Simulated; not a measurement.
# N2Mn4, a composed functional: a self-consistent calculation at fixed positions

Program: an electronic-structure code (development build), plane waves with its own PAW datasets. The cell is a known structure type with other elements put in, at an estimated volume. It was generated, and needn't be a real material.

## Input

Lengths are in Å, energies in eV and positions fractional. Keys for the starting density, mixing and convergence are left out.

```yaml
crystal:
  lattice:
    - [2.79671, 0.0, 0.0]
    - [0.0, 4.843447, 0.0]
    - [0.0, 0.0, 4.468859]
  atoms:
    - { symbol: "N", position: [0.0, 0.0, 0.0] }
    - { symbol: "N", position: [0.5, 0.5, 0.5] }
    - { symbol: Mn, position: [0.0, 0.351, 0.242], spin: 4.5 }
    - { symbol: Mn, position: [0.5, 0.149, 0.742], spin: 4.5 }
    - { symbol: Mn, position: [0.0, 0.649, 0.758], spin: 4.5 }
    - { symbol: Mn, position: [0.5, 0.851, 0.258], spin: 4.5 }
kpoints:
  mp_grid: { grid: [6, 4, 4], shift: [0, 0, 0] }
magnetization:
  spin_polarized: true
scf:
  occupations: { method: fermi_dirac }
hamiltonian:
  pseudopotentials: { kind: paw }
  xc:
    exchange: pbe
    correlation: pbe
    exx: { coeff: 0.238, omega: 0.216 }
basis:
  ecutwfc: 420
```

## Result

- Free energy: -16360.3255 eV per cell, -2726.7209 eV per atom (its zero depends on the PAW datasets)
- Energy extrapolated to zero smearing: -16360.2986 eV per cell
- Valence electrons: 70
- k-points at the start of the run: 36
- Spin: collinear
- Total spin moment of the cell: about 0.0 μB

Electrons near each atom are the smooth valence density's integral over a sphere (radii in Å: N 1.02, Mn 1.40). The spheres may overlap, only waves up to 11 Å⁻¹ are summed, and the values aren't ionic charges. The spin moments are the program's own, from other spheres that don't overlap.

| Atom | Electrons | Spin moment, μB |
|---|---|---|
| N 1 | 5.21 | -0.04 |
| N 2 | 5.21 | 0.04 |
| Mn 3 | 15.13 | -3.23 |
| Mn 4 | 15.13 | 3.23 |
| Mn 5 | 15.13 | -3.23 |
| Mn 6 | 15.13 | 3.23 |

Long-wave Fourier components of the smooth valence density, as the integral over the cell of the density times exp(-iG·r), in electrons:

| h k l | d, Å | Re | Im |
|---|---|---|---|
| 0 1 1 | 3.284 | 5.87 | 0.00 |
| 0 1 -1 | 3.284 | 5.87 | 0.00 |
| 1 1 0 | 2.422 | -15.6 | 0.00 |
| 1 -1 0 | 2.422 | -15.6 | 0.00 |
| 0 2 0 | 2.422 | -4.99 | 0.00 |
| 1 0 1 | 2.371 | 7.15 | 0.00 |
| 1 0 -1 | 2.371 | 7.15 | 0.00 |
| 0 0 2 | 2.234 | -28.1 | 0.00 |
| 1 1 1 | 2.129 | -25.7 | 0.00 |
| 1 1 -1 | 2.129 | 25.7 | 0.00 |
| 1 -1 1 | 2.129 | 25.7 | 0.00 |
| 1 -1 -1 | 2.129 | -25.7 | 0.00 |
| 0 2 1 | 2.129 | 30.4 | 0.00 |
| 0 2 -1 | 2.129 | -30.4 | 0.00 |

This state isn't known to be the ground state.
